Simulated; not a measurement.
# Ge2WRh2, PBE: a self-consistent calculation at fixed positions

Program: an electronic-structure code (development build), plane waves with its own PAW datasets. The cell is a known structure type with other elements put in, then strained and with its atoms displaced. It was generated, and needn't be a real material.

## Input

Lengths are in Å, energies in eV and positions fractional. Keys for the starting density, mixing and convergence are left out.

```yaml
crystal:
  lattice:
    - [0.037386, 4.03371, 0.000231]
    - [4.029445, 0.037386, -0.006419]
    - [2.041035, 2.035273, -4.692621]
  atoms:
    - { symbol: Ge, position: [0.368551, 0.380539, 0.25183] }
    - { symbol: Ge, position: [0.647484, 0.659884, 0.727122] }
    - { symbol: W, position: [0.975395, 0.987619, 0.041882] }
    - { symbol: Rh, position: [0.781836, 0.256337, 0.47731] }
    - { symbol: Rh, position: [0.216255, 0.754584, 0.512148] }
kpoints:
  mp_grid: { grid: [5, 5, 4], shift: [0.5, 0.0, 0.0] }
magnetization:
  spin_polarized: false
scf:
  occupations: { method: fermi_dirac }
  lower_state_search: "off"
hamiltonian:
  pseudopotentials: { kind: paw }
  xc: pbe
basis:
  ecutwfc: 420
```

## Result

- Free energy: -31777.6859 eV per cell, -6355.5372 eV per atom (its zero depends on the PAW datasets)
- Energy extrapolated to zero smearing: -31777.6033 eV per cell
- Valence electrons: 76
- k-points at the start of the run: 51
- Spin: not polarised

Electrons near each atom are the smooth valence density's integral over a sphere (radii in Å: Ge 1.40, W 1.40, Rh 1.40). The spheres may overlap, only waves up to 11 Å⁻¹ are summed, and the values aren't ionic charges.

| Atom | Electrons |
|---|---|
| Ge 1 | 13.83 |
| Ge 2 | 13.97 |
| W 3 | 12.01 |
| Rh 4 | 16.89 |
| Rh 5 | 16.89 |

Long-wave Fourier components of the smooth valence density, as its integral over the cell times exp(-iG·r), in electrons:

| h k l | d, Å | Re | Im |
|---|---|---|---|
| 0 0 1 | 4.689 | -19.4 | -3.78 |
| 0 1 1 | 3.706 | -9.24 | -0.72 |
| 1 0 0 | 3.705 | 0.22 | 2.11 |
| 1 0 1 | 3.705 | -8.96 | -1.31 |
| 0 1 0 | 3.697 | -4.86 | 2.45 |
| 1 1 1 | 2.877 | 4.91 | -2.42 |
| 1 -1 0 | 2.824 | 5.35 | 1.14 |
| 0 1 2 | 2.474 | 21.7 | -2.28 |
| 1 0 -1 | 2.471 | 13.4 | 0.85 |
| 1 0 2 | 2.471 | 17.8 | -1.03 |
| 0 1 -1 | 2.466 | 21.0 | -0.92 |
| 1 1 2 | 2.455 | 23.3 | -0.95 |
| 1 1 0 | 2.450 | 19.4 | 1.38 |
| 1 -1 -1 | 2.422 | 20.3 | 1.93 |

This state isn't known to be the ground state.
